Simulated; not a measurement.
# I2N2Ca3, PBE with spin-orbit coupling: a self-consistent calculation at fixed positions

Program: an electronic-structure code (development build), plane waves with its own PAW datasets. The cell is a crystal's, with a point defect. It was generated, and needn't be a real material.

## Input

Lengths are in Å, energies in eV and positions fractional. Keys for the starting density, mixing and convergence are left out.

```yaml
crystal:
  lattice:
    - [1.915989, 3.39822, -0.019077]
    - [-1.875362, 3.374763, 0.015732]
    - [-0.199149, -0.011047, 22.005874]
  atoms:
    - { symbol: I, position: [0.415116, 0.322049, 0.744276] }
    - { symbol: I, position: [0.674881, 0.640519, 0.239552] }
    - { symbol: "N", position: [0.045071, 0.013741, 0.000609] }
    - { symbol: "N", position: [0.944174, 0.032567, 0.507617] }
    - { symbol: Ca, position: [0.400376, 0.365807, 0.076788] }
    - { symbol: Ca, position: [0.65975, 0.690928, 0.564949] }
    - { symbol: Ca, position: [0.282166, 0.346147, 0.426627] }
kpoints:
  mp_grid: { grid: [5, 6, 1], shift: [0.5, 0.5, 0.5] }
magnetization:
  noncollinear: true
  spin_orbit: true
scf:
  occupations: { method: fermi_dirac, width: 0.1096 }
hamiltonian:
  pseudopotentials: { kind: paw_fr }
  xc: pbe
basis:
  ecutwfc: 420
```

## Result

- Free energy: -21248.9434 eV per cell, -3035.5633 eV per atom (its zero depends on the PAW datasets)
- Energy extrapolated to zero smearing: -21248.7920 eV per cell
- Valence electrons: 74
- k-points at the start of the run: 15
- Spin: spinor wavefunctions, with every site's spin moment under 0.01 μB

Electrons near each atom are the smooth valence density's integral over a sphere (radii in Å: I 1.40, N 1.02, Ca 1.40). The spheres may overlap, only waves up to 11 Å⁻¹ are summed, and the values aren't ionic charges.

| Atom | Electrons |
|---|---|
| I 1 | 14.91 |
| I 2 | 14.99 |
| N 3 | 4.22 |
| N 4 | 4.53 |
| Ca 5 | 8.30 |
| Ca 6 | 8.41 |
| Ca 7 | 8.30 |

Long-wave Fourier components of the smooth valence density, as its integral over the cell times exp(-iG·r), in electrons:

| h k l | d, Å | Re | Im |
|---|---|---|---|
| 0 0 1 | 22.003 | -8.56 | -4.75 |
| 0 0 2 | 11.002 | -5.12 | -10.7 |
| 0 0 3 | 7.334 | -5.03 | -8.25 |
| 0 0 4 | 5.501 | 32.2 | -2.75 |
| 0 0 5 | 4.401 | 4.06 | -2.48 |
| 0 0 6 | 3.667 | -31.7 | -11.9 |
| 1 1 0 | 3.386 | -5.25 | 5.60 |
| 1 1 -1 | 3.347 | 21.4 | -0.84 |
| 1 1 1 | 3.346 | -7.48 | 6.74 |
| 1 0 0 | 3.325 | -16.7 | 0.22 |
| 1 0 -1 | 3.296 | -9.21 | -1.18 |
| 0 1 0 | 3.291 | -13.9 | -6.21 |
| 1 0 1 | 3.280 | 8.54 | -6.78 |
| 0 1 1 | 3.262 | 12.8 | 1.45 |

A later search on this cell and these settings reached a state 64 meV per atom lower, so the state above isn't the ground state.
